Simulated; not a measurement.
# HfGaNi2, PBE: a self-consistent calculation at fixed positions

Program: an electronic-structure code (development build), plane waves with its own PAW datasets. The cell is a known structure type with other elements put in, then strained and with its atoms displaced. It was generated, and needn't be a real material.

## Input

Lengths are in Å, energies in eV and positions fractional. Keys for the starting density, mixing and convergence are left out.

```yaml
crystal:
  lattice:
    - [0.113475, 3.155095, 3.029782]
    - [3.161484, 0.050953, 3.092305]
    - [3.18912, 3.245253, 0.023317]
  atoms:
    - { symbol: Hf, position: [0.51682, 0.491696, 0.472209] }
    - { symbol: Ga, position: [0.981496, 0.979564, 0.013748] }
    - { symbol: Ni, position: [0.235766, 0.219717, 0.283626] }
    - { symbol: Ni, position: [0.78405, 0.723556, 0.743826] }
kpoints:
  mp_grid: { grid: [5, 5, 5], shift: [0.5, 0.0, 0.0] }
magnetization:
  spin_polarized: false
scf:
  occupations: { method: fermi_dirac }
  lower_state_search: "off"
hamiltonian:
  pseudopotentials: { kind: paw }
  xc: pbe
basis:
  ecutwfc: 420
```

## Result

- Free energy: -31185.7153 eV per cell, -7796.4288 eV per atom (its zero depends on the PAW datasets)
- Energy extrapolated to zero smearing: -31185.6689 eV per cell
- Valence electrons: 75
- k-points at the start of the run: 63
- Spin: not polarised

Electrons near each atom are the smooth valence density's integral over a sphere (radii in Å: Hf 1.40, Ga 1.40, Ni 1.38). The spheres may overlap, only waves up to 11 Å⁻¹ are summed, and the values aren't ionic charges.

| Atom | Electrons |
|---|---|
| Hf 1 | 24.06 |
| Ga 2 | 12.13 |
| Ni 3 | 17.74 |
| Ni 4 | 17.73 |

Long-wave Fourier components of the smooth valence density, as the integral over the cell of the density times exp(-iG·r), in electrons:

| h k l | d, Å | Re | Im |
|---|---|---|---|
| 1 1 1 | 3.665 | -10.6 | -0.81 |
| 0 0 1 | 3.627 | -12.8 | -3.93 |
| 0 1 0 | 3.590 | -9.05 | 0.34 |
| 1 0 0 | 3.493 | -4.73 | 2.88 |
| 1 0 1 | 3.172 | -0.37 | 5.70 |
| 0 1 1 | 3.115 | -0.88 | 1.87 |
| 1 1 0 | 3.048 | -0.54 | -1.87 |
| 1 1 2 | 2.275 | 43.9 | 3.29 |
| 0 1 -1 | 2.213 | 42.3 | 5.81 |
| 1 2 1 | 2.210 | 42.5 | 9.10 |
| 2 1 1 | 2.183 | 42.4 | 1.49 |
| 1 -1 0 | 2.174 | 41.9 | -7.44 |
| 1 0 -1 | 2.149 | 41.0 | -1.64 |
| 1 0 2 | 1.929 | -2.67 | -3.64 |

This state isn't known to be the ground state. Spin polarisation was switched off, and a magnetic state may lie much lower.
